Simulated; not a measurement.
# Si2As2Ta2, PBEsol: a self-consistent calculation at fixed positions

Program: an electronic-structure code (development build), plane waves with its own PAW datasets. The cell is strained, with displaced atoms. It was generated, and needn't be a real material.

## Input

Lengths are in Å, energies in eV and positions fractional. Keys for the starting density, mixing and convergence are left out.

```yaml
crystal:
  lattice:
    - [3.642155, 0.087971, 0.009129]
    - [0.087971, 3.34652, 0.042782]
    - [0.020498, 0.096067, 7.544409]
  atoms:
    - { symbol: Si, position: [0.95975, 0.046501, 0.004085] }
    - { symbol: Si, position: [0.481494, 0.50481, 0.021292] }
    - { symbol: As, position: [0.500927, 0.936979, 0.603169] }
    - { symbol: As, position: [0.947546, 0.506322, 0.408902] }
    - { symbol: Ta, position: [0.561656, 0.967594, 0.25306] }
    - { symbol: Ta, position: [0.024498, 0.499896, 0.763374] }
kpoints:
  mp_grid: { grid: [5, 5, 3], shift: [0.0, 0.0, 0.0] }
magnetization:
  spin_polarized: false
scf:
  occupations: { method: fermi_dirac }
  lower_state_search: "off"
hamiltonian:
  pseudopotentials: { kind: paw }
  xc: pbesol
basis:
  ecutwfc: 420
```

## Result

- Free energy: -30482.9156 eV per cell, -5080.4859 eV per atom (its zero depends on the PAW datasets)
- Energy extrapolated to zero smearing: -30482.8888 eV per cell
- Valence electrons: 64
- k-points at the start of the run: 38
- Spin: not polarised

Electrons near each atom are the smooth valence density's integral over a sphere (radii in Å: Si 1.40, As 1.40, Ta 1.40). The spheres may overlap, only waves up to 11 Å⁻¹ are summed, and the values aren't ionic charges.

| Atom | Electrons |
|---|---|
| Si 1 | 4.16 |
| Si 2 | 4.11 |
| As 3 | 14.37 |
| As 4 | 14.47 |
| Ta 5 | 11.76 |
| Ta 6 | 11.53 |

Long-wave Fourier components of the smooth valence density, as its integral over the cell times exp(-iG·r), in electrons:

| h k l | d, Å | Re | Im |
|---|---|---|---|
| 0 0 1 | 7.543 | -15.5 | 0.29 |
| 0 0 2 | 3.771 | -5.09 | 0.53 |
| 1 0 0 | 3.639 | -0.15 | 5.81 |
| 0 1 0 | 3.343 | -0.99 | 5.71 |
| 1 0 1 | 3.283 | 6.49 | -0.60 |
| 1 0 -1 | 3.272 | -5.03 | -5.10 |
| 0 1 1 | 3.085 | -0.45 | -5.94 |
| 0 1 -1 | 3.028 | 1.10 | -1.85 |
| 1 0 2 | 2.624 | -1.70 | 17.7 |
| 1 0 -2 | 2.613 | 3.40 | -17.5 |
| 0 1 2 | 2.534 | 1.53 | -16.8 |
| 1 1 0 | 2.526 | -25.9 | -4.07 |
| 0 0 3 | 2.514 | 4.51 | -0.60 |
| 0 1 -2 | 2.471 | -4.33 | 16.0 |

This state isn't known to be the ground state.
